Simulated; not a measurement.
# Cr2O2Br2, r2SCAN with spin-orbit coupling: a self-consistent calculation at fixed positions

Program: an electronic-structure code (development build), plane waves with its own PAW datasets. The cell matches entry 1534386 of the Crystallography Open Database, at 1.030 times its volume per atom.

## Input

Lengths are in Å, energies in eV and positions fractional. Keys for the starting density, mixing and convergence are left out.

```yaml
crystal:
  lattice:
    - [3.901581, 0.0, 0.0]
    - [0.0, 3.264279, 0.0]
    - [0.0, 0.0, 8.443494]
  atoms:
    - { symbol: Cr, position: [0.25, 0.25, 0.102], spin: 3, spin_axis: [1.0, 0.0, 0.0] }
    - { symbol: Cr, position: [0.75, 0.75, 0.898], spin: 3, spin_axis: [1.0, 0.0, 0.0] }
    - { symbol: O, position: [0.25, 0.75, 0.965] }
    - { symbol: O, position: [0.75, 0.25, 0.035] }
    - { symbol: Br, position: [0.25, 0.75, 0.32] }
    - { symbol: Br, position: [0.75, 0.25, 0.68] }
kpoints:
  mp_grid: { grid: [5, 6, 2], shift: [0.5, 0.5, 0.5] }
magnetization:
  noncollinear: true
  spin_orbit: true
scf:
  occupations: { method: fermi_dirac, width: 0.0313 }
hamiltonian:
  pseudopotentials: { kind: paw_fr }
  xc: r2scan
basis:
  ecutwfc: 500
```

## Result

- Free energy: -13484.7330 eV per cell, -2247.4555 eV per atom (its zero depends on the PAW datasets)
- Energy extrapolated to zero smearing: -13484.7330 eV per cell
- Valence electrons: 54
- k-points at the start of the run: 9
- Spin: spinor wavefunctions
- Total spin moment of the cell: about (6.0, 0.0, 0.0) μB

Electrons near each atom are the smooth valence density's integral over a sphere (radii in Å: Cr 1.40, O 0.95, Br 1.40). The spheres may overlap, only waves up to 11 Å⁻¹ are summed, and the values aren't ionic charges. The spin moments are the program's own, under a smooth weight round each atom that overlaps its neighbours', so an atom can show some of a neighbour's spin and they needn't add up to the total.

| Atom | Electrons | Spin moment (x, y, z), μB |
|---|---|---|
| Cr 1 | 13.67 | 2.65, 0.00, 0.00 |
| Cr 2 | 13.67 | 2.65, 0.00, 0.00 |
| O 3 | 5.78 | 0.44, 0.00, 0.00 |
| O 4 | 5.78 | 0.44, 0.00, 0.00 |
| Br 5 | 6.19 | 0.03, 0.00, 0.00 |
| Br 6 | 6.19 | 0.03, 0.00, 0.00 |

Long-wave Fourier components of the smooth valence density, as its integral over the cell times exp(-iG·r), in electrons:

| h k l | d, Å | Re | Im |
|---|---|---|---|
| 0 0 1 | 8.444 | 26.9 | 0.00 |
| 0 0 2 | 4.222 | 9.89 | 0.00 |
| 1 0 1 | 3.542 | -16.7 | 0.00 |
| 1 0 -1 | 3.542 | 16.7 | 0.00 |
| 0 1 1 | 3.045 | -7.77 | 0.00 |
| 0 1 -1 | 3.045 | 7.77 | 0.00 |
| 1 0 2 | 2.865 | -9.64 | 0.00 |
| 1 0 -2 | 2.865 | 9.64 | 0.00 |
| 0 0 3 | 2.814 | 5.57 | 0.00 |
| 0 1 2 | 2.582 | -22.6 | 0.00 |
| 0 1 -2 | 2.582 | 22.6 | 0.00 |
| 1 1 0 | 2.504 | -4.71 | 0.00 |
| 1 -1 0 | 2.504 | 4.71 | 0.00 |
| 1 1 1 | 2.400 | -6.68 | 0.00 |

This state isn't known to be the ground state.
